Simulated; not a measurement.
# Zn2S2, a composed functional: a self-consistent calculation at fixed positions

Program: an electronic-structure code (development build), plane waves with its own PAW datasets. The cell is a known structure type with other elements put in, at an estimated volume. It was generated, and needn't be a real material.

## Input

Lengths are in Å, energies in eV and positions fractional. Keys for the starting density, mixing and convergence are left out.

```yaml
crystal:
  lattice:
    - [1.809093, 3.133437, 0.0]
    - [-1.809093, 3.133437, 0.0]
    - [0.0, 0.0, 5.269106]
  atoms:
    - { symbol: Zn, position: [0.0, 0.0, 0.0] }
    - { symbol: Zn, position: [0.0, 0.0, 0.5] }
    - { symbol: S, position: [0.3333, 0.3334, 0.25] }
    - { symbol: S, position: [0.6666, 0.6667, 0.75] }
kpoints:
  mp_grid: { grid: [4, 4, 2], shift: [0, 0, 0] }
magnetization:
  spin_polarized: false
scf:
  occupations: { method: gaussian, width: 0.0206 }
hamiltonian:
  pseudopotentials: { kind: paw }
  xc:
    exchange: pbe
    correlation: pbe
    exx: { coeff: 0.307, omega: 0.322 }
basis:
  ecutwfc: 420
```

## Result

The hybrid ran on the mesh above. Its free energy and density were then corrected to a 6×6×4 mesh, by adding the change that a PBE run showed between the two meshes.

- Free energy: -8445.1970 eV per cell, -2111.2993 eV per atom (its zero depends on the PAW datasets)
- Valence electrons: 36
- k-points at the start of the run: 14
- Spin: not polarised

Electrons near each atom are the smooth valence density's integral over a sphere (radii in Å: Zn 1.40, S 1.32). The spheres may overlap, only waves up to 11 Å⁻¹ are summed, and the values aren't ionic charges.

| Atom | Electrons |
|---|---|
| Zn 1 | 11.45 |
| Zn 2 | 11.45 |
| S 3 | 5.54 |
| S 4 | 5.54 |

Long-wave Fourier components of the smooth valence density, as its integral over the cell times exp(-iG·r), in electrons:

| h k l | d, Å | Re | Im |
|---|---|---|---|
| 0 1 0 | 3.133 | 14.3 | 0.00 |
| 1 0 0 | 3.133 | 14.3 | 0.00 |
| 1 1 0 | 3.133 | 14.4 | 0.00 |
| 0 1 1 | 2.693 | -3.76 | 0.00 |
| 0 1 -1 | 2.693 | 3.76 | 0.00 |
| 1 0 1 | 2.693 | -3.76 | 0.00 |
| 1 0 -1 | 2.693 | 3.76 | 0.00 |
| 1 1 1 | 2.693 | 3.76 | 0.00 |
| 1 1 -1 | 2.693 | -3.76 | 0.00 |
| 0 0 2 | 2.635 | 11.6 | 0.00 |
| 0 1 2 | 2.017 | 13.8 | 0.00 |
| 0 1 -2 | 2.017 | 13.8 | 0.00 |
| 1 0 2 | 2.017 | 13.8 | 0.00 |
| 1 0 -2 | 2.017 | 13.8 | 0.00 |

This state isn't known to be the ground state.
